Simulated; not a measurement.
# Al3Tm2Ge2, r2SCAN: a self-consistent calculation at fixed positions

Program: an electronic-structure code (development build), plane waves with its own PAW datasets. The cell is a known structure type with other elements put in, then strained and with its atoms displaced. It was generated, and needn't be a real material.

## Input

Lengths are in Å, energies in eV and positions fractional. Keys for the starting density, mixing and convergence are left out.

```yaml
crystal:
  lattice:
    - [-0.096114, 3.943612, -0.058839]
    - [5.073622, -2.092266, 0.101907]
    - [1.096917, 0.066072, -6.271032]
  atoms:
    - { symbol: Al, position: [0.028008, 0.019496, 0.993435] }
    - { symbol: Tm, position: [0.60692, 0.261115, 0.660394] }
    - { symbol: Tm, position: [0.389153, 0.782319, 0.355407] }
    - { symbol: Al, position: [0.341262, 0.623335, 0.864332] }
    - { symbol: Al, position: [0.739606, 0.429695, 0.118479] }
    - { symbol: Ge, position: [0.010871, 0.169416, 0.33683] }
    - { symbol: Ge, position: [0.905107, 0.810507, 0.643618] }
kpoints:
  mp_grid: { grid: [5, 4, 3], shift: [0.0, 0.0, 0.5] }
magnetization:
  spin_polarized: false
scf:
  occupations: { method: fermi_dirac }
  lower_state_search: standard
hamiltonian:
  pseudopotentials: { kind: paw }
  xc: r2scan
basis:
  ecutwfc: 500
```

## Result

- Free energy: -36072.8898 eV per cell, -5153.2700 eV per atom (its zero depends on the PAW datasets)
- Energy extrapolated to zero smearing: -36072.5956 eV per cell
- Valence electrons: 83
- k-points at the start of the run: 31
- Spin: not polarised

Electrons near each atom are the smooth valence density's integral over a sphere (radii in Å: Al 1.40, Tm 1.40, Ge 1.40). The spheres may overlap, only waves up to 11 Å⁻¹ are summed, and the values aren't ionic charges.

| Atom | Electrons |
|---|---|
| Al 1 | 2.21 |
| Tm 2 | 21.07 |
| Tm 3 | 21.18 |
| Al 4 | 2.30 |
| Al 5 | 2.17 |
| Ge 6 | 13.48 |
| Ge 7 | 13.51 |

Long-wave Fourier components of the smooth valence density, as its integral over the cell times exp(-iG·r), in electrons:

| h k l | d, Å | Re | Im |
|---|---|---|---|
| 0 0 1 | 6.284 | -33.2 | 0.54 |
| 0 1 0 | 4.958 | 11.8 | 0.56 |
| 0 1 1 | 4.233 | 4.80 | -8.01 |
| 1 -1 0 | 3.728 | -8.45 | -0.53 |
| 0 1 -1 | 3.622 | -18.4 | 2.52 |
| 1 0 0 | 3.596 | -7.06 | 4.94 |
| 1 -1 -1 | 3.253 | -25.2 | -4.34 |
| 1 0 1 | 3.241 | -16.5 | -5.44 |
| 1 -1 1 | 3.162 | 35.2 | 4.20 |
| 0 0 2 | 3.142 | -17.3 | 0.32 |
| 1 0 -1 | 3.014 | 24.8 | 0.98 |
| 0 1 2 | 2.868 | -15.7 | 9.37 |
| 1 -2 0 | 2.600 | 13.2 | 4.75 |
| 1 -2 -1 | 2.498 | -35.9 | -9.87 |

This state isn't known to be the ground state.
